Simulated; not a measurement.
# MnNbF6, r2SCAN: a self-consistent calculation at fixed positions

Program: an electronic-structure code (development build), plane waves with its own PAW datasets. The cell is strained, with displaced atoms. It was generated, and needn't be a real material.

## Input

Lengths are in Å, energies in eV and positions fractional. Keys for the starting density, mixing and convergence are left out.

```yaml
crystal:
  lattice:
    - [5.358638, 0.168831, 0.053297]
    - [-2.533107, 4.614397, 0.035521]
    - [-0.04997, -3.068554, 4.596349]
  atoms:
    - { symbol: Mn, position: [0.502667, 0.003493, 0.507412] }
    - { symbol: Nb, position: [0.993157, 0.999617, 0.000287] }
    - { symbol: F, position: [0.348224, 0.490372, 0.246326] }
    - { symbol: F, position: [0.764691, 0.109656, 0.253695] }
    - { symbol: F, position: [0.135169, 0.89881, 0.237906] }
    - { symbol: F, position: [0.655711, 0.515664, 0.756585] }
    - { symbol: F, position: [0.243808, 0.890898, 0.753424] }
    - { symbol: F, position: [0.865804, 0.109813, 0.759068] }
kpoints:
  mp_grid: { grid: [4, 5, 4], shift: [0.0, 0.5, 0.5] }
magnetization:
  spin_polarized: false
scf:
  occupations: { method: cold, width: 0.0306 }
  lower_state_search: "off"
hamiltonian:
  pseudopotentials: { kind: paw }
  xc: r2scan
basis:
  ecutwfc: 500
```

## Result

- Free energy: -13329.8711 eV per cell, -1666.2339 eV per atom (its zero depends on the PAW datasets)
- Energy extrapolated to zero smearing: -13329.8711 eV per cell
- Valence electrons: 70
- k-points at the start of the run: 40
- Spin: not polarised

Electrons near each atom are the smooth valence density's integral over a sphere (radii in Å: Mn 1.40, Nb 1.40, F 0.96). The spheres may overlap, only waves up to 11 Å⁻¹ are summed, and the values aren't ionic charges.

| Atom | Electrons |
|---|---|
| Mn 1 | 14.39 |
| Nb 2 | 11.88 |
| F 3 | 6.73 |
| F 4 | 6.77 |
| F 5 | 6.78 |
| F 6 | 6.74 |
| F 7 | 6.75 |
| F 8 | 6.79 |

Long-wave Fourier components of the smooth valence density, as the integral over the cell of the density times exp(-iG·r), in electrons:

| h k l | d, Å | Re | Im |
|---|---|---|---|
| 0 0 1 | 4.636 | -2.03 | 0.57 |
| 1 0 0 | 4.560 | -1.33 | 0.60 |
| 0 1 -1 | 4.410 | -1.81 | 0.13 |
| 1 -1 0 | 4.301 | -1.96 | 0.54 |
| 0 1 0 | 3.937 | 26.8 | -0.27 |
| 1 0 -1 | 3.883 | 27.1 | 0.61 |
| 1 -1 1 | 3.800 | 27.1 | -1.09 |
| 1 0 1 | 2.852 | 10.5 | -0.75 |
| 1 1 -1 | 2.776 | 2.03 | 0.51 |
| 0 1 -2 | 2.759 | 9.20 | 0.81 |
| 1 -1 -1 | 2.753 | 9.90 | 0.83 |
| 2 -1 0 | 2.675 | 2.43 | 0.67 |
| 1 -2 1 | 2.630 | 1.67 | -0.77 |
| 0 1 1 | 2.420 | -4.65 | 0.70 |

This state isn't known to be the ground state. Spin polarisation was switched off, and a magnetic state may lie much lower.
